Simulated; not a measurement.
# EuN2, PBE: a self-consistent calculation at fixed positions

Program: an electronic-structure code (development build), plane waves with its own PAW datasets. The cell is a known structure type with other elements put in, at an estimated volume. It was generated, and needn't be a real material.

## Input

Lengths are in Å, energies in eV and positions fractional. Keys for the starting density, mixing and convergence are left out.

```yaml
crystal:
  lattice:
    - [0.0, 2.788095, 2.788095]
    - [2.788095, 0.0, 2.788095]
    - [2.788095, 2.788095, 0.0]
  atoms:
    - { symbol: Eu, position: [0.0, 0.0, 0.0] }
    - { symbol: "N", position: [0.25, 0.25, 0.25] }
    - { symbol: "N", position: [0.75, 0.75, 0.75] }
kpoints:
  mp_grid: { grid: [6, 6, 6], shift: [0.0, 0.0, 0.0] }
magnetization:
  spin_polarized: false
scf:
  occupations: { method: cold, width: 0.1315 }
  lower_state_search: "off"
hamiltonian:
  pseudopotentials: { kind: paw }
  xc: pbe
basis:
  ecutwfc: 420
```

## Result

- Free energy: -9527.8190 eV per cell, -3175.9397 eV per atom (its zero depends on the PAW datasets)
- Energy extrapolated to zero smearing: -9527.7850 eV per cell
- Valence electrons: 27
- k-points at the start of the run: 16
- Spin: not polarised

Electrons near each atom are the smooth valence density's integral over a sphere (radii in Å: Eu 1.40, N 1.02). The spheres may overlap, only waves up to 11 Å⁻¹ are summed, and the values aren't ionic charges.

| Atom | Electrons |
|---|---|
| Eu 1 | 14.88 |
| N 2 | 4.55 |
| N 3 | 4.55 |

Long-wave Fourier components of the smooth valence density, as its integral over the cell times exp(-iG·r), in electrons:

| h k l | d, Å | Re | Im |
|---|---|---|---|
| 0 0 1 | 3.219 | 10.2 | 0.00 |
| 0 1 0 | 3.219 | 10.2 | 0.00 |
| 1 0 0 | 3.219 | 10.2 | 0.00 |
| 1 1 1 | 3.219 | 10.2 | 0.00 |
| 0 1 1 | 2.788 | 2.60 | 0.00 |
| 1 0 1 | 2.788 | 2.60 | 0.00 |
| 1 1 0 | 2.788 | 2.60 | 0.00 |
| 1 2 1 | 1.972 | 9.51 | 0.00 |
| 2 1 1 | 1.972 | 9.51 | 0.00 |
| 0 1 -1 | 1.972 | 9.51 | 0.00 |
| 1 0 -1 | 1.972 | 9.51 | 0.00 |
| 1 1 2 | 1.972 | 9.51 | 0.00 |
| 1 -1 0 | 1.972 | 9.51 | 0.00 |
| 0 1 2 | 1.681 | 4.10 | 0.00 |

This state isn't known to be the ground state.
